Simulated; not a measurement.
# Tl4Cl4, r2SCAN: a self-consistent calculation at fixed positions

Program: an electronic-structure code (development build), plane waves with its own PAW datasets. The cell is strained, with displaced atoms. It was generated, and needn't be a real material.

## Input

Lengths are in Å, energies in eV and positions fractional. Keys for the starting density, mixing and convergence are left out.

```yaml
crystal:
  lattice:
    - [3.885768, 3.881039, -3.908165]
    - [-3.831464, 3.794177, 3.875607]
    - [3.899109, 0.010873, 3.932379]
  atoms:
    - { symbol: Tl, position: [0.987596, 0.001599, 0.999521] }
    - { symbol: Tl, position: [0.490056, 0.500137, 0.980515] }
    - { symbol: Tl, position: [0.757591, 0.265959, 0.488684] }
    - { symbol: Tl, position: [0.241828, 0.749685, 0.507497] }
    - { symbol: Cl, position: [0.246075, 0.253289, 0.493633] }
    - { symbol: Cl, position: [0.748131, 0.756258, 0.506478] }
    - { symbol: Cl, position: [0.503609, 0.006576, 0.995096] }
    - { symbol: Cl, position: [0.009858, 0.505143, 0.002477] }
kpoints:
  mp_grid: { grid: [3, 3, 3], shift: [0.0, 0.5, 0.5] }
magnetization:
  spin_polarized: false
scf:
  occupations: { method: fermi_dirac }
  lower_state_search: "off"
hamiltonian:
  pseudopotentials: { kind: paw }
  xc: r2scan
basis:
  ecutwfc: 500
```

## Result

- Free energy: -50177.7763 eV per cell, -6272.2220 eV per atom (its zero depends on the PAW datasets)
- Energy extrapolated to zero smearing: -50177.7763 eV per cell
- Valence electrons: 80
- k-points at the start of the run: 14
- Spin: not polarised

Electrons near each atom are the smooth valence density's integral over a sphere (radii in Å: Tl 1.40, Cl 1.28). The spheres may overlap, only waves up to 11 Å⁻¹ are summed, and the values aren't ionic charges.

| Atom | Electrons |
|---|---|
| Tl 1 | 11.11 |
| Tl 2 | 11.12 |
| Tl 3 | 11.11 |
| Tl 4 | 11.11 |
| Cl 5 | 6.18 |
| Cl 6 | 6.18 |
| Cl 7 | 6.17 |
| Cl 8 | 6.18 |

Long-wave Fourier components of the smooth valence density, as the integral over the cell of the density times exp(-iG·r), in electrons:

| h k l | d, Å | Re | Im |
|---|---|---|---|
| 1 0 0 | 6.334 | 1.12 | -0.07 |
| 0 1 0 | 6.240 | -0.98 | -0.10 |
| 0 0 1 | 5.537 | -0.03 | 1.14 |
| 1 -1 0 | 5.480 | -0.04 | 1.13 |
| 1 0 -1 | 4.172 | -1.62 | 1.28 |
| 1 0 1 | 4.166 | -0.21 | -1.35 |
| 0 1 1 | 4.159 | -0.56 | -0.94 |
| 0 1 -1 | 4.125 | 2.34 | 0.57 |
| 1 -1 -1 | 3.912 | 15.5 | 0.56 |
| 1 -1 1 | 3.878 | 15.3 | 2.97 |
| 1 1 0 | 3.837 | 15.3 | 1.15 |
| 2 -1 0 | 3.319 | -0.72 | 0.62 |
| 1 -2 0 | 3.278 | 0.87 | 0.11 |
| 2 0 0 | 3.167 | -0.10 | 1.05 |

This state isn't known to be the ground state.
